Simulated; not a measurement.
# CsC4O4, PBE: a self-consistent calculation at fixed positions

Program: an electronic-structure code (development build), plane waves with its own PAW datasets. The system is an isolated atom, molecule or cluster in a periodic box.

## Input

Lengths are in Å, energies in eV and positions fractional. Keys for the starting density, mixing and convergence are left out.

```yaml
crystal:
  lattice:
    - [19.970916, 0.0, 0.0]
    - [0.0, 13.926831, 0.0]
    - [0.0, 0.0, 19.892976]
  atoms:
    - { symbol: Cs, position: [0.499759897, 0.501599582, 0.497703359] }
    - { symbol: C, position: [0.658809953, 0.545823908, 0.499738469] }
    - { symbol: O, position: [0.711318162, 0.568339836, 0.500748735] }
    - { symbol: C, position: [0.492783414, 0.558583847, 0.64773839] }
    - { symbol: O, position: [0.485196169, 0.586033575, 0.71018713] }
    - { symbol: C, position: [0.335789123, 0.455135836, 0.499793397] }
    - { symbol: O, position: [0.288681838, 0.434426326, 0.495387096] }
    - { symbol: C, position: [0.511692311, 0.442487216, 0.345774252] }
    - { symbol: O, position: [0.513131366, 0.413966425, 0.28981287] }
kpoints:
  mp_grid: { grid: [1, 1, 1], shift: [0.0, 0.0, 0.0] }
magnetization:
  spin_polarized: true
scf:
  occupations: { method: fermi_dirac, width: 0.0776 }
hamiltonian:
  pseudopotentials: { kind: paw }
  xc: pbe
basis:
  ecutwfc: 420
```

## Result

- Free energy: -8934.7355 eV per cell, -992.7484 eV per atom (its zero depends on the PAW datasets)
- Energy extrapolated to zero smearing: -8934.6809 eV per cell
- Valence electrons: 49
- k-points at the start of the run: 1
- Spin: collinear
- Total spin moment of the cell: about 0.9 μB

Electrons near each atom are the smooth valence density's integral over a sphere (radii in Å: Cs 1.40, C 1.06, O 0.95). The spheres may overlap, only waves up to 11 Å⁻¹ are summed, and the values aren't ionic charges. The spin moments are the program's own, from other spheres that don't overlap.

| Atom | Electrons | Spin moment, μB |
|---|---|---|
| Cs 1 | 6.70 | 0.01 |
| C 2 | 4.98 | 0.01 |
| O 3 | 6.07 | 0.01 |
| C 4 | 3.96 | 0.09 |
| O 5 | 5.69 | 0.06 |
| C 6 | 5.63 | 0.00 |
| O 7 | 6.30 | 0.00 |
| C 8 | 4.52 | 0.04 |
| O 9 | 5.90 | 0.03 |

Long-wave Fourier components of the smooth valence density, as its integral over the cell times exp(-iG·r), in electrons:

| h k l | d, Å | Re | Im |
|---|---|---|---|
| 1 0 0 | 19.971 | -35.5 | 0.04 |
| 0 0 1 | 19.893 | -35.8 | -0.25 |
| 1 0 1 | 14.094 | 23.9 | 0.10 |
| 1 0 -1 | 14.094 | 21.4 | -0.17 |
| 0 1 0 | 13.927 | -44.1 | 0.31 |
| 1 1 0 | 11.424 | 26.2 | -0.21 |
| 1 -1 0 | 11.424 | 37.7 | 0.25 |
| 0 1 1 | 11.409 | 24.5 | -0.05 |
| 0 1 -1 | 11.409 | 41.1 | -0.56 |
| 2 0 0 | 9.986 | 13.5 | -0.20 |
| 0 0 2 | 9.947 | 14.0 | 0.36 |
| 1 1 1 | 9.906 | -7.55 | 0.12 |
| 1 1 -1 | 9.906 | -21.8 | 0.29 |
| 1 -1 1 | 9.906 | -36.2 | -0.46 |

This state isn't known to be the ground state.
